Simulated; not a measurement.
# Zr2Ge4, r2SCAN: a self-consistent calculation at fixed positions

Program: an electronic-structure code (development build), plane waves with its own PAW datasets. The cell is a crystal's, with a point defect. It was generated, and needn't be a real material.

## Input

Lengths are in Å, energies in eV and positions fractional. Keys for the starting density, mixing and convergence are left out.

```yaml
crystal:
  lattice:
    - [3.757545, 0.048487, 0.008934]
    - [1.782965, -7.455461, -0.04471]
    - [-0.008867, -0.024699, -3.704307]
  atoms:
    - { symbol: Zr, position: [0.768742, 0.496476, 0.763459] }
    - { symbol: Ge, position: [0.251258, 0.506248, 0.252091] }
    - { symbol: Zr, position: [0.086214, 0.795095, 0.762048] }
    - { symbol: Ge, position: [0.887146, 0.209094, 0.252991] }
    - { symbol: Ge, position: [0.449735, 0.123253, 0.758736] }
    - { symbol: Ge, position: [0.573575, 0.88256, 0.254063] }
kpoints:
  mp_grid: { grid: [5, 3, 5], shift: [0.0, 0.5, 0.5] }
magnetization:
  spin_polarized: false
scf:
  occupations: { method: cold, width: 0.0183 }
  lower_state_search: "off"
hamiltonian:
  pseudopotentials: { kind: paw }
  xc: r2scan
basis:
  ecutwfc: 500
```

## Result

- Free energy: -25601.7766 eV per cell, -4266.9628 eV per atom (its zero depends on the PAW datasets)
- Energy extrapolated to zero smearing: -25601.7766 eV per cell
- Valence electrons: 80
- k-points at the start of the run: 38
- Spin: not polarised

Electrons near each atom are the smooth valence density's integral over a sphere (radii in Å: Zr 1.40, Ge 1.40). The spheres may overlap, only waves up to 11 Å⁻¹ are summed, and the values aren't ionic charges.

| Atom | Electrons |
|---|---|
| Zr 1 | 10.31 |
| Ge 2 | 13.39 |
| Zr 3 | 10.27 |
| Ge 4 | 13.00 |
| Ge 5 | 13.07 |
| Ge 6 | 13.26 |

Long-wave Fourier components of the smooth valence density, as the integral over the cell of the density times exp(-iG·r), in electrons:

| h k l | d, Å | Re | Im |
|---|---|---|---|
| 0 1 0 | 7.477 | 1.59 | -2.47 |
| 0 2 0 | 3.739 | 3.78 | -1.92 |
| 0 0 1 | 3.704 | 1.17 | -6.95 |
| 1 0 0 | 3.666 | -4.64 | 1.16 |
| 1 1 0 | 3.622 | -5.98 | 4.16 |
| 0 1 1 | 3.337 | -1.82 | 2.72 |
| 0 1 -1 | 3.302 | 1.49 | -2.56 |
| 1 -1 0 | 3.038 | -15.0 | 7.28 |
| 1 2 0 | 2.964 | -14.6 | -6.78 |
| 0 2 1 | 2.649 | 10.1 | -1.53 |
| 1 0 -1 | 2.615 | -1.26 | 2.37 |
| 0 2 -1 | 2.614 | -9.80 | 0.72 |
| 1 0 1 | 2.596 | 1.24 | -2.43 |
| 1 1 -1 | 2.591 | 0.82 | 4.11 |

This state isn't known to be the ground state.
